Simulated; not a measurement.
# B4Tm2, a composed functional: a self-consistent calculation at fixed positions

Program: an electronic-structure code (development build), plane waves with its own PAW datasets. The cell is strained, with displaced atoms. It was generated, and needn't be a real material.

## Input

Lengths are in Å, energies in eV and positions fractional. Keys for the starting density, mixing and convergence are left out.

```yaml
crystal:
  lattice:
    - [4.828643, 2.814001, -0.061492]
    - [-1.569484, 2.744609, -0.048667]
    - [-0.007378, -0.068908, 3.731071]
  atoms:
    - { symbol: B, position: [0.154008, 0.533454, 0.482823] }
    - { symbol: B, position: [0.668795, 0.0431, 0.490362] }
    - { symbol: B, position: [0.338071, 0.973247, 0.477317] }
    - { symbol: B, position: [0.834747, 0.460615, 0.485323] }
    - { symbol: Tm, position: [0.013416, 0.986813, 0.971235] }
    - { symbol: Tm, position: [0.496555, 0.509808, 0.007058] }
kpoints:
  mp_grid: { grid: [3, 6, 5], shift: [0.5, 0.0, 0.0] }
magnetization:
  spin_polarized: false
scf:
  occupations: { method: fermi_dirac }
  lower_state_search: standard
hamiltonian:
  pseudopotentials: { kind: paw }
  xc: { exchange: r2scan, correlation: pbesol }
basis:
  ecutwfc: 500
```

## Result

- Free energy: -26497.9841 eV per cell, -4416.3307 eV per atom (its zero depends on the PAW datasets)
- Energy extrapolated to zero smearing: -26497.7250 eV per cell
- Valence electrons: 58
- k-points at the start of the run: 46
- Spin: not polarised

Electrons near each atom are the smooth valence density's integral over a sphere (radii in Å: B 1.15, Tm 1.40). The spheres may overlap, only waves up to 11 Å⁻¹ are summed, and the values aren't ionic charges.

| Atom | Electrons |
|---|---|
| B 1 | 3.17 |
| B 2 | 3.20 |
| B 3 | 3.13 |
| B 4 | 3.23 |
| Tm 5 | 21.25 |
| Tm 6 | 21.23 |

Long-wave Fourier components of the smooth valence density, as its integral over the cell times exp(-iG·r), in electrons:

| h k l | d, Å | Re | Im |
|---|---|---|---|
| 1 0 0 | 5.588 | 0.09 | -2.01 |
| 0 0 1 | 3.729 | 27.5 | 1.62 |
| 0 1 0 | 3.160 | -0.02 | 2.11 |
| 1 0 -1 | 3.133 | -0.50 | -5.45 |
| 1 0 1 | 3.071 | -0.29 | 1.79 |
| 2 0 0 | 2.794 | 27.6 | -1.91 |
| 1 1 0 | 2.760 | 28.4 | -0.61 |
| 1 -1 0 | 2.742 | 25.9 | -1.33 |
| 0 1 -1 | 2.448 | -0.07 | -0.95 |
| 0 1 1 | 2.376 | -0.38 | 5.04 |
| 2 0 -1 | 2.260 | 26.4 | -3.41 |
| 1 1 -1 | 2.259 | 26.6 | -2.41 |
| 1 -1 1 | 2.226 | 27.6 | 0.95 |
| 2 0 1 | 2.213 | 26.8 | 0.32 |

This state isn't known to be the ground state.
